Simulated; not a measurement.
# Na2As4In2K4, r2SCAN: a self-consistent calculation at fixed positions

Program: an electronic-structure code (development build), plane waves with its own PAW datasets. The cell is strained, with displaced atoms. It was generated, and needn't be a real material.

## Input

Lengths are in Å, energies in eV and positions fractional. Keys for the starting density, mixing and convergence are left out.

```yaml
crystal:
  lattice:
    - [-0.040348, -0.018947, 6.995633]
    - [6.777823, -0.023409, -0.040277]
    - [3.382658, 7.904105, -3.539308]
  atoms:
    - { symbol: Na, position: [0.313956, 0.02771, 0.988662] }
    - { symbol: Na, position: [0.805382, 0.020045, 0.992306] }
    - { symbol: As, position: [0.599002, 0.624638, 0.180621] }
    - { symbol: As, position: [0.424187, 0.373136, 0.820005] }
    - { symbol: As, position: [0.915089, 0.769941, 0.848761] }
    - { symbol: As, position: [0.087992, 0.168522, 0.167475] }
    - { symbol: In, position: [0.762147, 0.454781, 0.004642] }
    - { symbol: In, position: [0.245679, 0.46671, 0.005264] }
    - { symbol: K, position: [0.836696, 0.363057, 0.691827] }
    - { symbol: K, position: [0.168457, 0.595875, 0.384849] }
    - { symbol: K, position: [0.653673, 0.135997, 0.337136] }
    - { symbol: K, position: [0.315893, 0.923316, 0.693966] }
kpoints:
  mp_grid: { grid: [3, 3, 3], shift: [0.5, 0.0, 0.5] }
magnetization:
  spin_polarized: false
scf:
  occupations: { method: fermi_dirac }
  lower_state_search: "off"
hamiltonian:
  pseudopotentials: { kind: paw }
  xc: r2scan
basis:
  ecutwfc: 500
```

## Result

- Free energy: -39834.9184 eV per cell, -3319.5765 eV per atom (its zero depends on the PAW datasets)
- Energy extrapolated to zero smearing: -39834.9181 eV per cell
- Valence electrons: 140
- k-points at the start of the run: 14
- Spin: not polarised

Electrons near each atom are the smooth valence density's integral over a sphere (radii in Å: Na 1.40, As 1.40, In 1.40, K 1.40). The spheres may overlap, only waves up to 11 Å⁻¹ are summed, and the values aren't ionic charges.

| Atom | Electrons |
|---|---|
| Na 1 | 8.39 |
| Na 2 | 8.46 |
| As 3 | 13.99 |
| As 4 | 14.19 |
| As 5 | 14.12 |
| As 6 | 14.20 |
| In 7 | 11.60 |
| In 8 | 11.52 |
| K 9 | 7.83 |
| K 10 | 7.80 |
| K 11 | 7.85 |
| K 12 | 7.82 |

Long-wave Fourier components of the smooth valence density, as the integral over the cell of the density times exp(-iG·r), in electrons:

| h k l | d, Å | Re | Im |
|---|---|---|---|
| 0 0 1 | 7.906 | 52.1 | 2.27 |
| 1 0 -1 | 6.410 | 0.11 | 2.62 |
| 1 0 0 | 6.384 | 1.13 | 0.83 |
| 0 1 0 | 6.245 | -16.0 | -9.85 |
| 0 1 1 | 6.214 | -11.7 | -6.44 |
| 1 -1 -1 | 4.896 | 4.16 | 1.31 |
| 1 1 0 | 4.839 | 4.17 | -0.95 |
| 1 0 -2 | 4.221 | 7.46 | -1.59 |
| 1 0 1 | 4.199 | 4.55 | 2.90 |
| 0 1 -1 | 4.175 | -2.17 | -3.70 |
| 1 -1 0 | 4.165 | 16.9 | -6.70 |
| 1 -1 -2 | 4.161 | -26.4 | 12.0 |
| 0 1 2 | 4.147 | -7.59 | -4.41 |
| 1 1 -1 | 4.143 | 16.3 | -1.18 |

This state isn't known to be the ground state.
